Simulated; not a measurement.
# BaAs2, PBE0: a self-consistent calculation at fixed positions

Program: an electronic-structure code (development build), plane waves with its own PAW datasets. The cell is a known structure type with other elements put in, then strained and with its atoms displaced. It was generated, and needn't be a real material.

## Input

Lengths are in Å, energies in eV and positions fractional. Keys for the starting density, mixing and convergence are left out.

```yaml
crystal:
  lattice:
    - [2.270792, 3.919184, -0.003237]
    - [-2.243964, 3.903695, -0.002065]
    - [-0.001397, -0.00365, 5.358948]
  atoms:
    - { symbol: Ba, position: [0.955772, 0.049616, 0.537802] }
    - { symbol: As, position: [0.686466, 0.698816, 0.883157] }
    - { symbol: As, position: [0.361375, 0.380419, 0.076681] }
kpoints:
  mp_grid: { grid: [3, 3, 2], shift: [0, 0, 0] }
magnetization:
  spin_polarized: false
scf:
  occupations: { method: gaussian, width: 0.0154 }
hamiltonian:
  pseudopotentials: { kind: paw }
  xc: pbe0
basis:
  ecutwfc: 420
```

## Result

The hybrid ran on the mesh above. Its free energy and density were then corrected to a 5×5×4 mesh, by adding the change that a PBE run showed between the two meshes.

- Free energy: -15669.0505 eV per cell, -5223.0168 eV per atom (its zero depends on the PAW datasets)
- Valence electrons: 40
- k-points at the start of the run: 10
- Spin: not polarised

Electrons near each atom are the smooth valence density's integral over a sphere (radii in Å: Ba 1.40, As 1.40). The spheres may overlap, only waves up to 11 Å⁻¹ are summed, and the values aren't ionic charges.

| Atom | Electrons |
|---|---|
| Ba 1 | 7.36 |
| As 2 | 13.90 |
| As 3 | 13.78 |

Long-wave Fourier components of the smooth valence density, as its integral over the cell times exp(-iG·r), in electrons:

| h k l | d, Å | Re | Im |
|---|---|---|---|
| 0 0 1 | 5.359 | 14.7 | 4.33 |
| 1 0 0 | 3.922 | -7.21 | 3.26 |
| 1 1 0 | 3.911 | -4.33 | 3.77 |
| 0 1 0 | 3.899 | -7.42 | 1.60 |
| 1 0 -1 | 3.167 | -2.06 | -2.17 |
| 1 0 1 | 3.163 | -22.7 | 0.31 |
| 1 1 -1 | 3.161 | -19.3 | 8.34 |
| 1 1 1 | 3.157 | -0.43 | 0.09 |
| 0 1 -1 | 3.153 | -2.95 | 0.00 |
| 0 1 1 | 3.152 | -22.1 | 4.25 |
| 0 0 2 | 2.679 | 8.49 | 0.40 |
| 2 1 0 | 2.265 | 15.4 | -8.03 |
| 1 -1 0 | 2.257 | 17.4 | 2.49 |
| 1 2 0 | 2.251 | 14.3 | -10.2 |

This state isn't known to be the ground state.
